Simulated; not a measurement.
# Cl2Ag5S4Si, a composed functional +U: a self-consistent calculation at fixed positions

Program: an electronic-structure code (development build), plane waves with its own PAW datasets. The cell is a known structure type with other elements put in, then strained and with its atoms displaced. It was generated, and needn't be a real material.

## Input

Lengths are in Å, energies in eV and positions fractional. Keys for the starting density, mixing and convergence are left out.

```yaml
crystal:
  lattice:
    - [-7.198995, -0.064249, -0.031857]
    - [0.026908, -0.026247, 6.21936]
    - [0.061769, 5.339444, 3.086312]
  atoms:
    - { symbol: Cl, position: [0.528052, 0.300744, 0.628314] }
    - { symbol: Cl, position: [0.491447, 0.929978, 0.370694] }
    - { symbol: Ag, position: [0.794245, 0.668821, 0.405749] }
    - { symbol: Ag, position: [0.217412, 0.060419, 0.616883] }
    - { symbol: Ag, position: [0.201131, 0.691906, 0.385743] }
    - { symbol: Ag, position: [0.77626, 0.069959, 0.59107] }
    - { symbol: S, position: [0.999906, 0.120822, 0.262478] }
    - { symbol: S, position: [0.015028, 0.426002, 0.70684] }
    - { symbol: Ag, position: [0.510103, 0.362883, 0.011449] }
    - { symbol: S, position: [0.771714, 0.642231, 0.034284] }
    - { symbol: S, position: [0.229447, 0.626725, 0.004556] }
    - { symbol: Si, position: [0.985953, 0.451489, 0.994138] }
kpoints:
  mp_grid: { grid: [3, 4, 4], shift: [0.5, 0.0, 0.0] }
magnetization:
  spin_polarized: false
scf:
  occupations: { method: fermi_dirac }
  lower_state_search: "off"
hamiltonian:
  pseudopotentials: { kind: paw }
  xc: { exchange: r2scan, correlation: pbe }
  hubbard:
    projectors: all-electron-ortho-atomic
    sites: [{ species: Ag, l: d, u_eff: 1.7 }]
basis:
  ecutwfc: 500
```

## Result

- Free energy: -44450.6792 eV per cell, -3704.2233 eV per atom (its zero depends on the PAW datasets)
- Energy extrapolated to zero smearing: -44450.5833 eV per cell
- Valence electrons: 137
- k-points at the start of the run: 26
- Spin: not polarised

Electrons near each atom are the smooth valence density's integral over a sphere (radii in Å: Cl 1.28, Ag 1.40, S 1.32, Si 1.40). The spheres may overlap, only waves up to 11 Å⁻¹ are summed, and the values aren't ionic charges.

| Atom | Electrons |
|---|---|
| Cl 1 | 6.32 |
| Cl 2 | 6.31 |
| Ag 3 | 18.17 |
| Ag 4 | 17.95 |
| Ag 5 | 18.12 |
| Ag 6 | 18.04 |
| S 7 | 5.72 |
| S 8 | 5.89 |
| Ag 9 | 17.99 |
| S 10 | 5.59 |
| S 11 | 5.52 |
| Si 12 | 5.20 |

Eigenvalues of the Hubbard occupation matrices (for one spin):

- Ag 3 4d: 0.97 0.98 0.99 0.99 0.99
- Ag 4 4d: 0.98 0.99 0.99 1.00 1.00
- Ag 5 4d: 0.96 0.98 0.99 0.99 1.00
- Ag 6 4d: 0.97 0.99 0.99 0.99 1.00
- Ag 9 4d: 0.98 0.99 0.99 0.99 1.00

Long-wave Fourier components of the smooth valence density, as its integral over the cell times exp(-iG·r), in electrons:

| h k l | d, Å | Re | Im |
|---|---|---|---|
| 1 0 0 | 7.198 | 1.59 | 1.92 |
| 0 1 0 | 5.398 | -0.56 | 2.05 |
| 0 1 1 | 5.357 | -3.07 | -0.86 |
| 0 0 1 | 5.352 | -33.3 | -2.46 |
| 1 0 -1 | 4.332 | -18.9 | -1.10 |
| 1 -1 -1 | 4.332 | 10.6 | -9.31 |
| 1 1 0 | 4.321 | 8.15 | 12.7 |
| 1 -1 0 | 4.316 | 2.14 | -18.5 |
| 1 1 1 | 4.264 | 9.84 | 8.42 |
| 1 0 1 | 4.258 | -17.2 | -3.07 |
| 2 0 0 | 3.599 | -25.6 | -4.88 |
| 0 2 1 | 3.110 | -7.45 | 53.8 |
| 0 1 -1 | 3.106 | -47.4 | -28.9 |
| 0 1 2 | 3.083 | -47.6 | -25.0 |

This state isn't known to be the ground state.
